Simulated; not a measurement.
# YB2C, a composed functional: a self-consistent calculation at fixed positions

Program: an electronic-structure code (development build), plane waves with its own PAW datasets. The cell is a crystal's, with a point defect. It was generated, and needn't be a real material.

## Input

Lengths are in Å, energies in eV and positions fractional. Keys for the starting density, mixing and convergence are left out.

```yaml
crystal:
  lattice:
    - [1.787859, 3.105079, -0.039983]
    - [-1.76359, 3.091068, -0.035921]
    - [-0.004728, -0.051015, 4.111067]
  atoms:
    - { symbol: "Y", position: [0.971462, 0.008413, 0.978976] }
    - { symbol: B, position: [0.285923, 0.366089, 0.483856] }
    - { symbol: B, position: [0.625789, 0.685623, 0.508233] }
    - { symbol: C, position: [0.970668, 0.7282, 0.489471] }
kpoints:
  mp_grid: { grid: [6, 6, 5], shift: [0.0, 0.0, 0.5] }
magnetization:
  spin_polarized: false
scf:
  occupations: { method: fermi_dirac, width: 0.0576 }
  lower_state_search: "off"
hamiltonian:
  pseudopotentials: { kind: paw }
  xc: { exchange: pbe, correlation: lda }
basis:
  ecutwfc: 420
```

## Result

- Free energy: -4463.0075 eV per cell, -1115.7519 eV per atom (its zero depends on the PAW datasets)
- Energy extrapolated to zero smearing: -4462.9981 eV per cell
- Valence electrons: 21
- k-points at the start of the run: 92
- Spin: not polarised

Electrons near each atom are the smooth valence density's integral over a sphere (radii in Å: Y 1.40, B 1.15, C 1.06). The spheres may overlap, only waves up to 11 Å⁻¹ are summed, and the values aren't ionic charges.

| Atom | Electrons |
|---|---|
| Y 1 | 9.11 |
| B 2 | 3.89 |
| B 3 | 3.57 |
| C 4 | 4.97 |

Long-wave Fourier components of the smooth valence density, as the integral over the cell of the density times exp(-iG·r), in electrons:

| h k l | d, Å | Re | Im |
|---|---|---|---|
| 0 0 1 | 4.110 | -0.15 | 0.66 |
| 1 1 0 | 3.097 | 3.26 | 3.02 |
| 1 0 0 | 3.091 | 6.47 | 1.03 |
| 0 1 0 | 3.071 | 3.57 | 2.54 |
| 1 1 -1 | 2.503 | 5.62 | -2.01 |
| 1 0 -1 | 2.488 | 3.05 | 0.27 |
| 0 1 -1 | 2.472 | 5.52 | -3.02 |
| 1 0 1 | 2.454 | 2.52 | 0.95 |
| 0 1 1 | 2.448 | 5.44 | -1.75 |
| 1 1 1 | 2.445 | 5.85 | -0.70 |
| 0 0 2 | 2.055 | 5.45 | 1.01 |
| 2 1 0 | 1.791 | 2.25 | 1.90 |
| 1 2 0 | 1.779 | 1.80 | -0.68 |
| 1 -1 0 | 1.776 | 2.68 | -0.21 |

This state isn't known to be the ground state.
